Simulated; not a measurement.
# S8Zn2Sc4, PBE: a self-consistent calculation at fixed positions

Program: an electronic-structure code (development build), plane waves with its own PAW datasets. The cell is a known structure type with other elements put in, then strained and with its atoms displaced. It was generated, and needn't be a real material.

## Input

Lengths are in Å, energies in eV and positions fractional. Keys for the starting density, mixing and convergence are left out.

```yaml
crystal:
  lattice:
    - [0.001791, 5.343638, 5.333774]
    - [5.339494, 0.009785, 5.325781]
    - [5.350303, 5.346452, -0.001023]
  atoms:
    - { symbol: S, position: [0.407656, 0.359981, 0.420674] }
    - { symbol: S, position: [0.398845, 0.879707, 0.857604] }
    - { symbol: S, position: [0.355333, 0.379703, 0.876094] }
    - { symbol: S, position: [0.856969, 0.410384, 0.853848] }
    - { symbol: S, position: [0.835972, 0.360103, 0.411742] }
    - { symbol: S, position: [0.824303, 0.889844, 0.873157] }
    - { symbol: S, position: [0.405923, 0.870254, 0.375874] }
    - { symbol: S, position: [0.891296, 0.912739, 0.366074] }
    - { symbol: Zn, position: [0.018854, 0.975158, 0.987263] }
    - { symbol: Zn, position: [0.230113, 0.270133, 0.252163] }
    - { symbol: Sc, position: [0.598929, 0.656753, 0.601146] }
    - { symbol: Sc, position: [0.121847, 0.621121, 0.620083] }
    - { symbol: Sc, position: [0.646146, 0.590212, 0.108458] }
    - { symbol: Sc, position: [0.597695, 0.142882, 0.618006] }
kpoints:
  mp_grid: { grid: [3, 3, 3], shift: [0.0, 0.5, 0.0] }
magnetization:
  spin_polarized: false
scf:
  occupations: { method: fermi_dirac }
  lower_state_search: "off"
hamiltonian:
  pseudopotentials: { kind: paw }
  xc: pbe
basis:
  ecutwfc: 420
```

## Result

- Free energy: -22417.2766 eV per cell, -1601.2340 eV per atom (its zero depends on the PAW datasets)
- Energy extrapolated to zero smearing: -22417.2761 eV per cell
- Valence electrons: 116
- k-points at the start of the run: 14
- Spin: not polarised

Electrons near each atom are the smooth valence density's integral over a sphere (radii in Å: S 1.32, Zn 1.40, Sc 1.40). The spheres may overlap, only waves up to 11 Å⁻¹ are summed, and the values aren't ionic charges.

| Atom | Electrons |
|---|---|
| S 1 | 5.65 |
| S 2 | 5.44 |
| S 3 | 5.37 |
| S 4 | 5.43 |
| S 5 | 5.42 |
| S 6 | 5.35 |
| S 7 | 5.43 |
| S 8 | 5.35 |
| Zn 9 | 11.11 |
| Zn 10 | 11.08 |
| Sc 11 | 9.64 |
| Sc 12 | 9.48 |
| Sc 13 | 9.59 |
| Sc 14 | 10.09 |

Long-wave Fourier components of the smooth valence density, as its integral over the cell times exp(-iG·r), in electrons:

| h k l | d, Å | Re | Im |
|---|---|---|---|
| 0 0 1 | 6.170 | -5.56 | 5.14 |
| 1 1 1 | 6.168 | -4.26 | -5.78 |
| 1 0 0 | 6.165 | -5.64 | 3.22 |
| 0 1 0 | 6.153 | -3.52 | 1.91 |
| 0 1 1 | 5.344 | -2.11 | 3.35 |
| 1 0 1 | 5.340 | 5.24 | -2.05 |
| 1 1 0 | 5.330 | -0.45 | 0.44 |
| 1 1 2 | 3.782 | 19.8 | 0.92 |
| 1 0 -1 | 3.777 | 18.8 | 2.36 |
| 2 1 1 | 3.775 | 19.4 | -1.05 |
| 1 -1 0 | 3.773 | 17.0 | -1.32 |
| 1 2 1 | 3.771 | 17.1 | 6.22 |
| 0 1 -1 | 3.770 | 17.9 | 1.36 |
| 0 1 2 | 3.225 | 13.4 | 21.5 |

This state isn't known to be the ground state.
